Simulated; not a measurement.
# Ge4Ru4Yb2, a composed functional: a self-consistent calculation at fixed positions

Program: an electronic-structure code (development build), plane waves with its own PAW datasets. The cell is a slab in vacuum. It was generated, and needn't be a real material.

## Input

Lengths are in Å, energies in eV and positions fractional. Keys for the starting density, mixing and convergence are left out.

```yaml
crystal:
  lattice:
    - [5.67613, 0.0, 0.0]
    - [1.441157, 3.681178, 0.0]
    - [0.0, 0.0, 23.50787503]
  atoms:
    - { symbol: Ge, position: [0.408849, 0.260853, 0.42010067] }
    - { symbol: Ge, position: [0.727904, 0.979144, 0.57989862] }
    - { symbol: Ge, position: [0.9887, 0.470876, 0.45897381] }
    - { symbol: Ge, position: [0.253552, 0.206058, 0.61462825] }
    - { symbol: Ru, position: [0.606635, 0.688395, 0.40309594] }
    - { symbol: Ru, position: [0.911834, 0.442388, 0.5591996] }
    - { symbol: Ru, position: [0.762682, 0.059072, 0.47524767] }
    - { symbol: Ru, position: [0.088629, 0.806259, 0.63841904] }
    - { symbol: Yb, position: [0.041395, 0.996507, 0.36158096] }
    - { symbol: Yb, position: [0.338428, 0.754369, 0.51789283] }
kpoints:
  mp_grid: { grid: [4, 5, 1], shift: [0.0, 0.0, 0.0] }
magnetization:
  spin_polarized: false
scf:
  occupations: { method: fermi_dirac }
  lower_state_search: "off"
hamiltonian:
  pseudopotentials: { kind: paw }
  xc: { exchange: { slater: 0.74, rpbe: 0.26 }, correlation: pbe }
efield:
  axis: 3
  dipole_correction: true
basis:
  ecutwfc: 420
```

## Result

- Free energy: -66993.0270 eV per cell, -6699.3027 eV per atom (its zero depends on the PAW datasets)
- Energy extrapolated to zero smearing: -66992.8341 eV per cell
- Valence electrons: 168
- k-points at the start of the run: 11
- Spin: not polarised

Electrons near each atom are the smooth valence density's integral over a sphere (radii in Å: Ge 1.40, Ru 1.40, Yb 1.40). The spheres may overlap, only waves up to 11 Å⁻¹ are summed, and the values aren't ionic charges.

| Atom | Electrons |
|---|---|
| Ge 1 | 13.90 |
| Ge 2 | 13.94 |
| Ge 3 | 13.83 |
| Ge 4 | 13.84 |
| Ru 5 | 15.51 |
| Ru 6 | 15.85 |
| Ru 7 | 15.66 |
| Ru 8 | 15.40 |
| Yb 9 | 22.03 |
| Yb 10 | 22.12 |

Long-wave Fourier components of the smooth valence density, as its integral over the cell times exp(-iG·r), in electrons:

| h k l | d, Å | Re | Im |
|---|---|---|---|
| 0 0 1 | 23.508 | -141 | -3.52 |
| 0 0 2 | 11.754 | 75.8 | 4.52 |
| 0 0 3 | 7.836 | -8.91 | -2.47 |
| 0 0 4 | 5.877 | -28.5 | -0.87 |
| 1 0 0 | 5.285 | 22.2 | -6.92 |
| 1 0 1 | 5.157 | -6.56 | 5.50 |
| 1 0 -1 | 5.157 | -20.3 | -0.84 |
| 1 0 2 | 4.821 | -14.9 | 0.35 |
| 1 0 -2 | 4.821 | 3.65 | 14.5 |
| 0 0 5 | 4.702 | 28.7 | 2.91 |
| 1 0 3 | 4.382 | 25.3 | -2.85 |
| 1 0 -3 | 4.382 | 13.2 | -24.4 |
| 1 0 4 | 3.930 | -16.6 | -1.70 |
| 1 0 -4 | 3.930 | -16.4 | 21.0 |

This state isn't known to be the ground state.
